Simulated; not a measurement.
# Ti4O4H2I2, a composed functional: a self-consistent calculation at fixed positions

Program: an electronic-structure code (development build), plane waves with its own PAW datasets. The cell is a known structure type with other elements put in, at an estimated volume. It was generated, and needn't be a real material.

## Input

Lengths are in Å, energies in eV and positions fractional. Keys for the starting density, mixing and convergence are left out.

```yaml
crystal:
  lattice:
    - [0.0, 3.706863, 0.0]
    - [6.201928, -1.853432, 0.0]
    - [3.056237, 0.0, -8.113792]
  atoms:
    - { symbol: Ti, position: [0.65087, 0.30174, 0.46014] }
    - { symbol: Ti, position: [0.34913, 0.69826, 0.53986] }
    - { symbol: Ti, position: [0.66367, 0.32734, 0.85829] }
    - { symbol: Ti, position: [0.33633, 0.67266, 0.14171] }
    - { symbol: O, position: [0.7482, 0.4964, 0.612] }
    - { symbol: O, position: [0.2518, 0.5036, 0.388] }
    - { symbol: O, position: [0.7387, 0.4774, 0.172] }
    - { symbol: O, position: [0.2613, 0.5226, 0.828] }
    - { symbol: H, position: [0.6907, 0.3814, 0.1164] }
    - { symbol: H, position: [0.3093, 0.6186, 0.8836] }
    - { symbol: I, position: [0.49248, 0.98496, 0.7671] }
    - { symbol: I, position: [0.50752, 0.01504, 0.2329] }
kpoints:
  mp_grid: { grid: [5, 3, 3], shift: [0.0, 0.0, 0.5] }
magnetization:
  spin_polarized: false
scf:
  occupations: { method: fermi_dirac }
  lower_state_search: "off"
hamiltonian:
  pseudopotentials: { kind: paw }
  xc:
    exchange: { pbe: { weight: 1.0, kappa: 0.926, mu: 0.2264 } }
    correlation: { pbe: { weight: 1.0, beta: 0.0796 } }
basis:
  ecutwfc: 420
```

## Result

- Free energy: -27341.0136 eV per cell, -2278.4178 eV per atom (its zero depends on the PAW datasets)
- Energy extrapolated to zero smearing: -27340.7663 eV per cell
- Valence electrons: 108
- k-points at the start of the run: 23
- Spin: not polarised

Electrons near each atom are the smooth valence density's integral over a sphere (radii in Å: Ti 1.40, O 0.95, H 0.66, I 1.40). The spheres may overlap, only waves up to 11 Å⁻¹ are summed, and the values aren't ionic charges.

| Atom | Electrons |
|---|---|
| Ti 1 | 10.85 |
| Ti 2 | 10.85 |
| Ti 3 | 11.02 |
| Ti 4 | 11.02 |
| O 5 | 5.69 |
| O 6 | 5.69 |
| O 7 | 5.94 |
| O 8 | 5.94 |
| H 9 | 1.33 |
| H 10 | 1.33 |
| I 11 | 15.28 |
| I 12 | 15.28 |

Long-wave Fourier components of the smooth valence density, as its integral over the cell times exp(-iG·r), in electrons:

| h k l | d, Å | Re | Im |
|---|---|---|---|
| 0 0 1 | 8.114 | -6.19 | 0.00 |
| 0 1 0 | 5.804 | -10.4 | 0.00 |
| 0 1 1 | 5.783 | 10.4 | 0.00 |
| 0 1 -1 | 4.088 | 1.30 | 0.00 |
| 0 1 2 | 4.065 | -3.16 | 0.00 |
| 0 0 2 | 4.057 | -16.5 | 0.00 |
| 1 -1 0 | 3.531 | -42.1 | 0.00 |
| 1 0 0 | 3.531 | -42.1 | 0.00 |
| 1 0 1 | 3.373 | -2.59 | 0.00 |
| 1 -1 -1 | 3.373 | -2.59 | 0.00 |
| 1 -1 1 | 3.118 | 4.12 | 0.00 |
| 1 0 -1 | 3.118 | 4.13 | 0.00 |
| 0 2 1 | 3.101 | -2.86 | 0.00 |
| 0 2 0 | 2.902 | 17.6 | 0.00 |

This state isn't known to be the ground state.
